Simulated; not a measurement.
# Sr3V2O8, r2SCAN: a self-consistent calculation at fixed positions

Program: an electronic-structure code (development build), plane waves with its own PAW datasets. The cell is strained, with displaced atoms. It was generated, and needn't be a real material.

## Input

Lengths are in Å, energies in eV and positions fractional. Keys for the starting density, mixing and convergence are left out.

```yaml
crystal:
  lattice:
    - [2.79737484, 1.58435839, 6.74538702]
    - [-2.81469652, 1.60505379, 6.74764114]
    - [0.00926192, -3.2603798, 6.76370291]
  atoms:
    - { symbol: Sr, position: [0.00280185, 0.01946935, 0.9712808] }
    - { symbol: Sr, position: [0.78833607, 0.80101326, 0.80716488] }
    - { symbol: Sr, position: [0.19650031, 0.20502241, 0.20927313] }
    - { symbol: V, position: [0.61200062, 0.58560917, 0.58818259] }
    - { symbol: V, position: [0.41624319, 0.40443298, 0.40184014] }
    - { symbol: O, position: [0.67809731, 0.67180755, 0.6798362] }
    - { symbol: O, position: [0.32843639, 0.32422092, 0.32211067] }
    - { symbol: O, position: [0.72994626, 0.22710732, 0.74414214] }
    - { symbol: O, position: [0.73157585, 0.73190807, 0.2369047] }
    - { symbol: O, position: [0.24528239, 0.73535069, 0.71200323] }
    - { symbol: O, position: [0.30163236, 0.74552001, 0.25631302] }
    - { symbol: O, position: [0.7684196, 0.28016617, 0.26864822] }
    - { symbol: O, position: [0.26195661, 0.27589268, 0.75805497] }
kpoints:
  mp_grid: { grid: [4, 4, 4], shift: [0.0, 0.5, 0.0] }
magnetization:
  spin_polarized: false
scf:
  occupations: { method: gaussian, width: 0.0343 }
  lower_state_search: "off"
hamiltonian:
  pseudopotentials: { kind: paw }
  xc: r2scan
basis:
  ecutwfc: 500
```

## Result

- Free energy: -21067.5005 eV per cell, -1620.5770 eV per atom (its zero depends on the PAW datasets)
- Energy extrapolated to zero smearing: -21067.5005 eV per cell
- Valence electrons: 104
- k-points at the start of the run: 32
- Spin: not polarised

Electrons near each atom are the smooth valence density's integral over a sphere (radii in Å: Sr 1.40, V 1.40, O 0.95). The spheres may overlap, only waves up to 11 Å⁻¹ are summed, and the values aren't ionic charges.

| Atom | Electrons |
|---|---|
| Sr 1 | 7.99 |
| Sr 2 | 8.02 |
| Sr 3 | 8.01 |
| V 4 | 15.14 |
| V 5 | 15.57 |
| O 6 | 5.78 |
| O 7 | 5.77 |
| O 8 | 5.78 |
| O 9 | 5.79 |
| O 10 | 5.73 |
| O 11 | 5.83 |
| O 12 | 5.79 |
| O 13 | 5.78 |

Long-wave Fourier components of the smooth valence density, as its integral over the cell times exp(-iG·r), in electrons:

| h k l | d, Å | Re | Im |
|---|---|---|---|
| 1 1 1 | 6.752 | -0.15 | 0.49 |
| 0 1 0 | 4.736 | -14.0 | -1.40 |
| 0 0 1 | 4.729 | -12.7 | 0.41 |
| 1 0 0 | 4.706 | -13.7 | 1.80 |
| 1 0 1 | 4.397 | 7.12 | 2.52 |
| 0 1 1 | 4.377 | 8.44 | 2.31 |
| 1 1 0 | 4.366 | 7.28 | -2.64 |
| 1 1 2 | 3.517 | -14.5 | 1.03 |
| 1 2 1 | 3.507 | -14.4 | 0.79 |
| 2 1 1 | 3.493 | -15.0 | 1.81 |
| 2 2 2 | 3.376 | -22.2 | 1.40 |
| 2 1 2 | 3.120 | 19.3 | -1.08 |
| 1 2 2 | 3.114 | 21.7 | -0.19 |
| 2 2 1 | 3.100 | 18.3 | -0.77 |

This state isn't known to be the ground state.
